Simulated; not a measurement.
# Si2Pt2Th, PBE: a self-consistent calculation at fixed positions

Program: an electronic-structure code (development build), plane waves with its own PAW datasets. The cell matches entry 1538199 of the Crystallography Open Database, at 0.975 times its volume per atom.

## Input

Lengths are in Å, energies in eV and positions fractional. Keys for the starting density, mixing and convergence are left out.

```yaml
crystal:
  lattice:
    - [0.0, 4.219104, 0.0]
    - [4.219104, 0.0, 0.0]
    - [2.109552, 2.109552, -4.850815]
  atoms:
    - { symbol: Si, position: [0.375, 0.375, 0.25] }
    - { symbol: Si, position: [0.625, 0.625, 0.75] }
    - { symbol: Pt, position: [0.75, 0.25, 0.5] }
    - { symbol: Pt, position: [0.25, 0.75, 0.5] }
    - { symbol: Th, position: [0.0, 0.0, 0.0] }
kpoints:
  mp_grid: { grid: [5, 5, 4], shift: [0.5, 0.5, 0.5] }
magnetization:
  spin_polarized: false
scf:
  occupations: { method: fermi_dirac }
  lower_state_search: "off"
hamiltonian:
  pseudopotentials: { kind: paw }
  xc: pbe
basis:
  ecutwfc: 420
```

## Result

- Free energy: -39556.2780 eV per cell, -7911.2556 eV per atom (its zero depends on the PAW datasets)
- Energy extrapolated to zero smearing: -39556.2397 eV per cell
- Valence electrons: 56
- k-points at the start of the run: 30
- Spin: not polarised

Electrons near each atom are the smooth valence density's integral over a sphere (radii in Å: Si 1.40, Pt 1.40, Th 1.40). The spheres may overlap, only waves up to 11 Å⁻¹ are summed, and the values aren't ionic charges.

| Atom | Electrons |
|---|---|
| Si 1 | 3.93 |
| Si 2 | 3.93 |
| Pt 3 | 17.35 |
| Pt 4 | 17.35 |
| Th 5 | 8.56 |

Long-wave Fourier components of the smooth valence density, as its integral over the cell times exp(-iG·r), in electrons:

| h k l | d, Å | Re | Im |
|---|---|---|---|
| 0 0 1 | 4.851 | -21.8 | 0.00 |
| 0 1 0 | 3.869 | 3.16 | 0.00 |
| 0 1 1 | 3.869 | 3.16 | 0.00 |
| 1 0 0 | 3.869 | 3.16 | 0.00 |
| 1 0 1 | 3.869 | 3.16 | 0.00 |
| 1 1 1 | 2.983 | -15.8 | 0.00 |
| 1 -1 0 | 2.983 | -15.8 | 0.00 |
| 0 1 2 | 2.567 | 3.42 | 0.00 |
| 0 1 -1 | 2.567 | 3.42 | 0.00 |
| 1 0 2 | 2.567 | 3.42 | 0.00 |
| 1 0 -1 | 2.567 | 3.42 | 0.00 |
| 1 1 0 | 2.541 | 20.7 | 0.00 |
| 1 1 2 | 2.541 | 20.7 | 0.00 |
| 1 -1 1 | 2.541 | 20.7 | 0.00 |

This state isn't known to be the ground state.
